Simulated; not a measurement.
# NiCa2N2, revPBE: a self-consistent calculation at fixed positions

Program: an electronic-structure code (development build), plane waves with its own PAW datasets. The cell is strained, with displaced atoms. It was generated, and needn't be a real material.

## Input

Lengths are in Å, energies in eV and positions fractional. Keys for the starting density, mixing and convergence are left out.

```yaml
crystal:
  lattice:
    - [-0.005142, 3.650204, 0.069861]
    - [3.523315, -0.005142, -0.0121]
    - [1.77974, 1.703282, -6.143195]
  atoms:
    - { symbol: Ni, position: [0.021415, 0.993824, 0.00955] }
    - { symbol: Ca, position: [0.372021, 0.330597, 0.30458] }
    - { symbol: Ca, position: [0.655699, 0.665183, 0.695072] }
    - { symbol: "N", position: [0.16573, 0.138249, 0.711529] }
    - { symbol: "N", position: [0.856769, 0.897302, 0.28041] }
kpoints:
  mp_grid: { grid: [5, 5, 3], shift: [0.0, 0.5, 0.0] }
magnetization:
  spin_polarized: false
scf:
  occupations: { method: gaussian, width: 0.1146 }
  lower_state_search: "off"
hamiltonian:
  pseudopotentials: { kind: paw }
  xc: revpbe
basis:
  ecutwfc: 420
```

## Result

- Free energy: -10256.1852 eV per cell, -2051.2370 eV per atom (its zero depends on the PAW datasets)
- Energy extrapolated to zero smearing: -10256.1679 eV per cell
- Valence electrons: 48
- k-points at the start of the run: 38
- Spin: not polarised

Electrons near each atom are the smooth valence density's integral over a sphere (radii in Å: Ni 1.38, Ca 1.40, N 1.02). The spheres may overlap, only waves up to 11 Å⁻¹ are summed, and the values aren't ionic charges.

| Atom | Electrons |
|---|---|
| Ni 1 | 18.45 |
| Ca 2 | 8.60 |
| Ca 3 | 8.57 |
| N 4 | 4.76 |
| N 5 | 4.91 |

Long-wave Fourier components of the smooth valence density, as its integral over the cell times exp(-iG·r), in electrons:

| h k l | d, Å | Re | Im |
|---|---|---|---|
| 0 0 1 | 6.169 | 8.97 | -1.04 |
| 1 0 0 | 3.536 | 10.8 | -1.59 |
| 1 0 1 | 3.462 | 12.9 | -2.46 |
| 0 1 1 | 3.394 | 10.1 | -0.74 |
| 0 1 0 | 3.382 | 13.6 | -0.16 |
| 0 0 2 | 3.084 | -1.75 | -2.03 |
| 1 0 -1 | 2.783 | 17.0 | -1.28 |
| 0 1 2 | 2.684 | 16.5 | -0.53 |
| 1 0 2 | 2.678 | 17.0 | -3.98 |
| 0 1 -1 | 2.667 | 17.6 | 2.10 |
| 1 -1 0 | 2.538 | 27.3 | -2.83 |
| 1 1 1 | 2.531 | 27.4 | -3.52 |
| 1 -1 -1 | 2.373 | 7.73 | -1.19 |
| 1 1 0 | 2.360 | 7.55 | -0.69 |

This state isn't known to be the ground state.
